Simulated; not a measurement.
# Hg2W2O8, BLYP: a self-consistent calculation at fixed positions

Program: an electronic-structure code (development build), plane waves with its own PAW datasets. The cell is a known structure type with other elements put in, at an estimated volume. It was generated, and needn't be a real material.

## Input

Lengths are in Å, energies in eV and positions fractional. Keys for the starting density, mixing and convergence are left out.

```yaml
crystal:
  lattice:
    - [5.006562, 0.0, 0.0]
    - [0.0, 6.102471, 0.0]
    - [-0.058023, 0.0, 5.255812]
  atoms:
    - { symbol: Hg, position: [0.5, 0.68733, 0.25] }
    - { symbol: Hg, position: [0.5, 0.31267, 0.75] }
    - { symbol: W, position: [0.0, 0.18063, 0.25] }
    - { symbol: W, position: [0.0, 0.81937, 0.75] }
    - { symbol: O, position: [0.24389, 0.35643, 0.38851] }
    - { symbol: O, position: [0.75611, 0.35643, 0.11149] }
    - { symbol: O, position: [0.75611, 0.64357, 0.61149] }
    - { symbol: O, position: [0.24389, 0.64357, 0.88851] }
    - { symbol: O, position: [0.1995, 0.89387, 0.47628] }
    - { symbol: O, position: [0.8005, 0.89387, 0.02372] }
    - { symbol: O, position: [0.8005, 0.10613, 0.52372] }
    - { symbol: O, position: [0.1995, 0.10613, 0.97628] }
kpoints:
  mp_grid: { grid: [4, 3, 4], shift: [0.5, 0.5, 0.0] }
magnetization:
  spin_polarized: false
scf:
  occupations: { method: fermi_dirac }
  lower_state_search: "off"
hamiltonian:
  pseudopotentials: { kind: paw }
  xc: blyp
basis:
  ecutwfc: 420
```

## Result

- Free energy: -53053.1046 eV per cell, -4421.0921 eV per atom (its zero depends on the PAW datasets)
- Energy extrapolated to zero smearing: -53053.1046 eV per cell
- Valence electrons: 116
- k-points at the start of the run: 16
- Spin: not polarised

Electrons near each atom are the smooth valence density's integral over a sphere (radii in Å: Hg 1.40, W 1.40, O 0.95). The spheres may overlap, only waves up to 11 Å⁻¹ are summed, and the values aren't ionic charges.

| Atom | Electrons |
|---|---|
| Hg 1 | 18.40 |
| Hg 2 | 18.40 |
| W 3 | 13.91 |
| W 4 | 13.91 |
| O 5 | 5.77 |
| O 6 | 5.77 |
| O 7 | 5.77 |
| O 8 | 5.77 |
| O 9 | 5.79 |
| O 10 | 5.79 |
| O 11 | 5.79 |
| O 12 | 5.79 |

Long-wave Fourier components of the smooth valence density, as the integral over the cell of the density times exp(-iG·r), in electrons:

| h k l | d, Å | Re | Im |
|---|---|---|---|
| 1 0 0 | 5.006 | -4.35 | 0.00 |
| 0 1 1 | 3.982 | 2.55 | 0.00 |
| 0 1 -1 | 3.982 | -2.55 | 0.00 |
| 1 1 0 | 3.870 | 23.2 | 0.00 |
| 1 -1 0 | 3.870 | 23.2 | 0.00 |
| 1 1 -1 | 3.129 | 37.4 | 0.00 |
| 1 -1 -1 | 3.129 | -37.4 | 0.00 |
| 1 1 1 | 3.104 | -36.6 | 0.00 |
| 1 -1 1 | 3.104 | 36.6 | 0.00 |
| 0 2 0 | 3.051 | -27.2 | 0.00 |
| 0 2 1 | 2.639 | -12.6 | 0.00 |
| 0 2 -1 | 2.639 | 12.6 | 0.00 |
| 0 0 2 | 2.628 | -16.0 | 0.00 |
| 1 2 0 | 2.605 | 8.70 | 0.00 |

This state isn't known to be the ground state.
